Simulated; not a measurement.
# Mg2TlLi, PBE: a self-consistent calculation at fixed positions

Program: an electronic-structure code (development build), plane waves with its own PAW datasets. The cell is strained, with displaced atoms. It was generated, and needn't be a real material.

## Input

Lengths are in Å, energies in eV and positions fractional. Keys for the starting density, mixing and convergence are left out.

```yaml
crystal:
  lattice:
    - [-0.059982, 3.51059, 3.46432]
    - [3.375915, 0.006872, 3.397467]
    - [3.401929, 3.46975, -0.019142]
  atoms:
    - { symbol: Mg, position: [0.259691, 0.27693, 0.232962] }
    - { symbol: Mg, position: [0.811166, 0.698466, 0.751733] }
    - { symbol: Tl, position: [0.005478, 0.001563, 0.985984] }
    - { symbol: Li, position: [0.517931, 0.520802, 0.506551] }
kpoints:
  mp_grid: { grid: [5, 5, 5], shift: [0.5, 0.5, 0.0] }
magnetization:
  spin_polarized: false
scf:
  occupations: { method: fermi_dirac }
  lower_state_search: "off"
hamiltonian:
  pseudopotentials: { kind: paw }
  xc: pbe
basis:
  ecutwfc: 420
```

## Result

- Free energy: -15496.7516 eV per cell, -3874.1879 eV per atom (its zero depends on the PAW datasets)
- Energy extrapolated to zero smearing: -15496.7366 eV per cell
- Valence electrons: 36
- k-points at the start of the run: 63
- Spin: not polarised

Electrons near each atom are the smooth valence density's integral over a sphere (radii in Å: Mg 1.40, Tl 1.40, Li 1.40). The spheres may overlap, only waves up to 11 Å⁻¹ are summed, and the values aren't ionic charges.

| Atom | Electrons |
|---|---|
| Mg 1 | 8.91 |
| Mg 2 | 8.93 |
| Tl 3 | 11.47 |
| Li 4 | 2.61 |

Long-wave Fourier components of the smooth valence density, as its integral over the cell times exp(-iG·r), in electrons:

| h k l | d, Å | Re | Im |
|---|---|---|---|
| 1 0 0 | 4.047 | 9.41 | -0.64 |
| 0 0 1 | 3.984 | 7.71 | 0.93 |
| 1 1 1 | 3.953 | 7.25 | 0.96 |
| 0 1 0 | 3.943 | 2.89 | -0.11 |
| 1 0 1 | 3.486 | -4.48 | 2.68 |
| 1 1 0 | 3.439 | -4.95 | 1.33 |
| 0 1 1 | 3.418 | -4.76 | -1.58 |
| 2 1 1 | 2.465 | 18.9 | -4.60 |
| 1 0 -1 | 2.455 | 19.2 | -4.18 |
| 1 -1 0 | 2.453 | 18.1 | -3.58 |
| 0 1 -1 | 2.432 | 19.0 | -0.29 |
| 1 1 2 | 2.429 | 19.4 | -0.47 |
| 1 2 1 | 2.395 | 18.7 | -0.74 |
| 2 0 1 | 2.114 | -1.47 | 2.22 |

This state isn't known to be the ground state.
